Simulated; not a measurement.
# Mg4Zn8, a composed functional: a self-consistent calculation at fixed positions

Program: an electronic-structure code (development build), plane waves with its own PAW datasets. The cell is a slab in vacuum. It was generated, and needn't be a real material.

## Input

Lengths are in Å, energies in eV and positions fractional. Keys for the starting density, mixing and convergence are left out.

```yaml
crystal:
  lattice:
    - [8.557565, 0.0, 0.0]
    - [-0.075736, 5.210999, 0.0]
    - [0.0, 0.0, 20.07027902]
  atoms:
    - { symbol: Mg, position: [0.050618, 0.725879, 0.57172549] }
    - { symbol: Mg, position: [0.612275, 0.788925, 0.42772866] }
    - { symbol: Mg, position: [0.396657, 0.76099, 0.56889016] }
    - { symbol: Mg, position: [0.943025, 0.819974, 0.44151323] }
    - { symbol: Zn, position: [0.973319, 0.196619, 0.51230886] }
    - { symbol: Zn, position: [0.501863, 0.305707, 0.50760227] }
    - { symbol: Zn, position: [0.244966, 0.505945, 0.48541165] }
    - { symbol: Zn, position: [0.735564, 0.5344, 0.55847678] }
    - { symbol: Zn, position: [0.23142, 0.321812, 0.5764882] }
    - { symbol: Zn, position: [0.735678, 0.995996, 0.52418142] }
    - { symbol: Zn, position: [0.246655, 0.002309, 0.47143643] }
    - { symbol: Zn, position: [0.767195, 0.235249, 0.4235118] }
kpoints:
  mp_grid: { grid: [2, 4, 1], shift: [0.5, 0.0, 0.0] }
magnetization:
  spin_polarized: false
scf:
  occupations: { method: fermi_dirac, width: 0.05 }
  lower_state_search: "off"
hamiltonian:
  pseudopotentials: { kind: paw }
  xc:
    exchange: { pbe: { weight: 1.0, kappa: 0.705, mu: 0.216 } }
    correlation: pbe
efield:
  axis: 3
  dipole_correction: true
  amplitude: -0.023
basis:
  ecutwfc: 420
```

## Result

- Free energy: -34213.5529 eV per cell, -2851.1294 eV per atom (its zero depends on the PAW datasets)
- Energy extrapolated to zero smearing: -34213.5317 eV per cell
- Valence electrons: 136
- k-points at the start of the run: 4
- Spin: not polarised

Electrons near each atom are the smooth valence density's integral over a sphere (radii in Å: Mg 1.40, Zn 1.40). The spheres may overlap, only waves up to 11 Å⁻¹ are summed, and the values aren't ionic charges.

| Atom | Electrons |
|---|---|
| Mg 1 | 8.95 |
| Mg 2 | 8.91 |
| Mg 3 | 8.96 |
| Mg 4 | 9.03 |
| Zn 5 | 11.46 |
| Zn 6 | 11.29 |
| Zn 7 | 11.65 |
| Zn 8 | 11.15 |
| Zn 9 | 11.54 |
| Zn 10 | 11.55 |
| Zn 11 | 11.26 |
| Zn 12 | 11.24 |

Long-wave Fourier components of the smooth valence density, as its integral over the cell times exp(-iG·r), in electrons:

| h k l | d, Å | Re | Im |
|---|---|---|---|
| 0 0 1 | 20.070 | -127 | 4.92 |
| 0 0 2 | 10.035 | 103 | -8.76 |
| 1 0 0 | 8.557 | 4.06 | 2.78 |
| 1 0 1 | 7.871 | 5.12 | -1.58 |
| 1 0 -1 | 7.871 | -12.5 | -2.52 |
| 0 0 3 | 6.690 | -70.0 | 10.8 |
| 1 0 2 | 6.511 | -11.4 | -0.51 |
| 1 0 -2 | 6.511 | 17.0 | 0.64 |
| 1 0 3 | 5.270 | 12.5 | 2.78 |
| 1 0 -3 | 5.270 | -15.4 | 2.57 |
| 0 1 0 | 5.211 | 1.54 | -3.90 |
| 0 1 1 | 5.044 | -2.92 | -3.35 |
| 0 1 -1 | 5.044 | -1.08 | 12.6 |
| 0 0 4 | 5.018 | 35.8 | -10.8 |

This state isn't known to be the ground state.
